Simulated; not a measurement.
# Cd2Ta4O8, r2SCAN: a self-consistent calculation at fixed positions

Program: an electronic-structure code (development build), plane waves with its own PAW datasets. The cell is disordered. It was generated, and needn't be a real material.

## Input

Lengths are in Å, energies in eV and positions fractional. Keys for the starting density, mixing and convergence are left out.

```yaml
crystal:
  lattice:
    - [5.714245, 0.176477, 0.270392]
    - [-0.697409, 7.323019, -0.830118]
    - [-1.757455, 0.13641, 4.381607]
  atoms:
    - { symbol: Cd, position: [0.60769, 0.137088, 0.34377] }
    - { symbol: Cd, position: [0.622259, 0.482567, 0.560607] }
    - { symbol: Ta, position: [0.382712, 0.820756, 0.514379] }
    - { symbol: Ta, position: [0.202452, 0.245694, 0.628724] }
    - { symbol: Ta, position: [0.857224, 0.668142, 0.139108] }
    - { symbol: Ta, position: [0.880644, 0.05414, 0.948002] }
    - { symbol: O, position: [0.250971, 0.77641, 0.960846] }
    - { symbol: O, position: [0.480954, 0.479501, 0.062702] }
    - { symbol: O, position: [0.11511, 0.338075, 0.117674] }
    - { symbol: O, position: [0.220212, 0.556125, 0.807868] }
    - { symbol: O, position: [0.854812, 0.359348, 0.264253] }
    - { symbol: O, position: [0.34514, 0.998221, 0.92611] }
    - { symbol: O, position: [0.217186, 0.516565, 0.381749] }
    - { symbol: O, position: [0.81322, 0.813139, 0.573998] }
kpoints:
  mp_grid: { grid: [4, 3, 4], shift: [0.0, 0.0, 0.0] }
magnetization:
  spin_polarized: false
scf:
  occupations: { method: tetrahedron }
  lower_state_search: "off"
hamiltonian:
  pseudopotentials: { kind: paw }
  xc: r2scan
basis:
  ecutwfc: 500
```

## Result

- Free energy: -60837.4000 eV per cell, -4345.5286 eV per atom (its zero depends on the PAW datasets)
- Valence electrons: 140
- k-points at the start of the run: 26
- Spin: not polarised

Electrons near each atom are the smooth valence density's integral over a sphere (radii in Å: Cd 1.40, Ta 1.40, O 0.95). The spheres may overlap, only waves up to 11 Å⁻¹ are summed, and the values aren't ionic charges.

| Atom | Electrons |
|---|---|
| Cd 1 | 18.98 |
| Cd 2 | 18.95 |
| Ta 3 | 10.76 |
| Ta 4 | 10.73 |
| Ta 5 | 10.72 |
| Ta 6 | 10.82 |
| O 7 | 5.48 |
| O 8 | 5.51 |
| O 9 | 5.53 |
| O 10 | 5.46 |
| O 11 | 5.58 |
| O 12 | 5.57 |
| O 13 | 5.62 |
| O 14 | 5.53 |

Long-wave Fourier components of the smooth valence density, as its integral over the cell times exp(-iG·r), in electrons:

| h k l | d, Å | Re | Im |
|---|---|---|---|
| 0 1 0 | 7.369 | -10.4 | -7.57 |
| 1 0 0 | 5.389 | -13.6 | 5.91 |
| 1 -1 0 | 4.542 | -3.70 | -0.79 |
| 0 0 1 | 4.454 | -14.1 | -7.57 |
| 1 1 0 | 4.180 | 5.99 | 3.40 |
| 1 0 -1 | 4.178 | 7.15 | -9.81 |
| 0 1 -1 | 3.929 | 17.9 | 4.97 |
| 0 1 1 | 3.704 | -0.26 | 6.73 |
| 0 2 0 | 3.684 | 8.70 | -6.15 |
| 1 -1 -1 | 3.642 | 4.49 | -13.3 |
| 1 1 -1 | 3.627 | -12.0 | -3.37 |
| 1 -2 0 | 3.173 | -25.1 | 5.60 |
| 1 0 1 | 2.983 | 32.9 | -8.79 |
| 0 2 -1 | 2.937 | 10.4 | -11.0 |

This state isn't known to be the ground state.
